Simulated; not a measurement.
# Mn3Rh3As3, a composed functional: a self-consistent calculation at fixed positions

Program: an electronic-structure code (development build), plane waves with its own PAW datasets. The cell is strained, with displaced atoms. It was generated, and needn't be a real material.

## Input

Lengths are in Å, energies in eV and positions fractional. Keys for the starting density, mixing and convergence are left out.

```yaml
crystal:
  lattice:
    - [6.580875, 0.03574, 0.026667]
    - [-3.259486, 5.720964, 0.009894]
    - [0.01528, 0.015368, 3.807943]
  atoms:
    - { symbol: Mn, position: [0.580024, 0.999904, 0.490826] }
    - { symbol: Mn, position: [0.432119, 0.429131, 0.501369] }
    - { symbol: Mn, position: [0.007199, 0.579921, 0.499706] }
    - { symbol: Rh, position: [0.250804, 0.988848, 0.999147] }
    - { symbol: Rh, position: [0.736919, 0.74333, 0.995028] }
    - { symbol: Rh, position: [0.009382, 0.268896, 0.007353] }
    - { symbol: As, position: [0.99557, 0.000683, 0.481476] }
    - { symbol: As, position: [0.336474, 0.666353, 0.996516] }
    - { symbol: As, position: [0.66393, 0.335465, 0.005008] }
kpoints:
  mp_grid: { grid: [3, 3, 5], shift: [0.0, 0.5, 0.5] }
magnetization:
  spin_polarized: false
scf:
  occupations: { method: fermi_dirac }
  lower_state_search: "off"
hamiltonian:
  pseudopotentials: { kind: paw }
  xc: { exchange: r2scan, correlation: pbe }
basis:
  ecutwfc: 500
```

## Result

- Free energy: -45543.2743 eV per cell, -5060.3638 eV per atom (its zero depends on the PAW datasets)
- Energy extrapolated to zero smearing: -45543.0432 eV per cell
- Valence electrons: 141
- k-points at the start of the run: 23
- Spin: not polarised

Electrons near each atom are the smooth valence density's integral over a sphere (radii in Å: Mn 1.40, Rh 1.40, As 1.40). The spheres may overlap, only waves up to 11 Å⁻¹ are summed, and the values aren't ionic charges.

| Atom | Electrons |
|---|---|
| Mn 1 | 14.12 |
| Mn 2 | 14.15 |
| Mn 3 | 14.12 |
| Rh 4 | 16.33 |
| Rh 5 | 16.38 |
| Rh 6 | 16.35 |
| As 7 | 14.34 |
| As 8 | 14.42 |
| As 9 | 14.29 |

Long-wave Fourier components of the smooth valence density, as the integral over the cell of the density times exp(-iG·r), in electrons:

| h k l | d, Å | Re | Im |
|---|---|---|---|
| 0 1 0 | 5.738 | 1.82 | 1.84 |
| 1 0 0 | 5.735 | 2.55 | -0.24 |
| 1 -1 0 | 5.682 | 3.05 | 1.28 |
| 0 0 1 | 3.808 | 14.2 | -2.19 |
| 1 1 0 | 3.323 | 7.18 | -4.95 |
| 1 -2 0 | 3.292 | 5.61 | -5.29 |
| 2 -1 0 | 3.290 | 4.56 | 6.70 |
| 1 0 1 | 3.188 | -1.88 | -2.50 |
| 0 1 1 | 3.185 | -4.42 | -1.32 |
| 1 -1 1 | 3.167 | -1.88 | -0.28 |
| 0 1 -1 | 3.161 | -1.80 | 2.16 |
| 1 -1 -1 | 3.159 | -2.70 | -0.04 |
| 1 0 -1 | 3.156 | -2.93 | 0.04 |
| 0 2 0 | 2.869 | 12.0 | 2.40 |

This state isn't known to be the ground state. Spin polarisation was switched off, and a magnetic state may lie much lower.
